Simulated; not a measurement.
# Sr2Au2Bi2, PBE: a self-consistent calculation at fixed positions

Program: an electronic-structure code (development build), plane waves with its own PAW datasets. The cell is strained, with displaced atoms. It was generated, and needn't be a real material.

## Input

Lengths are in Å, energies in eV and positions fractional. Keys for the starting density, mixing and convergence are left out.

```yaml
crystal:
  lattice:
    - [2.39884, 4.093757, -0.027215]
    - [-2.354181, 4.067973, -0.003755]
    - [-0.042454, -0.032357, 8.70293]
  atoms:
    - { symbol: Sr, position: [0.313232, 0.339284, 0.248954] }
    - { symbol: Sr, position: [0.668994, 0.657734, 0.747986] }
    - { symbol: Au, position: [0.997502, 0.009607, 0.998324] }
    - { symbol: Au, position: [0.999368, 0.00677, 0.499646] }
    - { symbol: Bi, position: [0.327665, 0.345054, 0.746241] }
    - { symbol: Bi, position: [0.66199, 0.666088, 0.246455] }
kpoints:
  mp_grid: { grid: [4, 5, 2], shift: [0.5, 0.0, 0.5] }
magnetization:
  spin_polarized: false
scf:
  occupations: { method: methfessel_paxton, width: 0.1012 }
  lower_state_search: "off"
hamiltonian:
  pseudopotentials: { kind: paw }
  xc: pbe
basis:
  ecutwfc: 420
```

## Result

- Free energy: -58177.7297 eV per cell, -9696.2883 eV per atom (its zero depends on the PAW datasets)
- Energy extrapolated to zero smearing: -58177.7302 eV per cell
- Valence electrons: 88
- k-points at the start of the run: 20
- Spin: not polarised

Electrons near each atom are the smooth valence density's integral over a sphere (radii in Å: Sr 1.40, Au 1.40, Bi 1.40). The spheres may overlap, only waves up to 11 Å⁻¹ are summed, and the values aren't ionic charges.

| Atom | Electrons |
|---|---|
| Sr 1 | 8.34 |
| Sr 2 | 8.34 |
| Au 3 | 17.68 |
| Au 4 | 17.68 |
| Bi 5 | 13.06 |
| Bi 6 | 13.06 |

Long-wave Fourier components of the smooth valence density, as the integral over the cell of the density times exp(-iG·r), in electrons:

| h k l | d, Å | Re | Im |
|---|---|---|---|
| 0 0 1 | 8.702 | -0.07 | 0.15 |
| 0 0 2 | 4.351 | -4.87 | -0.86 |
| 1 0 0 | 4.127 | 13.4 | -0.36 |
| 0 1 0 | 4.088 | 11.3 | -1.18 |
| 1 1 0 | 4.081 | 12.9 | -1.62 |
| 1 0 -1 | 3.746 | -6.41 | 0.37 |
| 1 0 1 | 3.711 | 6.40 | 0.52 |
| 0 1 1 | 3.707 | 6.69 | -0.52 |
| 1 1 -1 | 3.705 | 7.23 | -1.18 |
| 0 1 -1 | 3.693 | -6.62 | 0.58 |
| 1 1 1 | 3.684 | -7.18 | 0.42 |
| 1 0 -2 | 3.013 | 35.4 | -0.03 |
| 1 1 -2 | 2.988 | 35.5 | -1.42 |
| 0 1 2 | 2.986 | 36.7 | -0.68 |

This state isn't known to be the ground state.
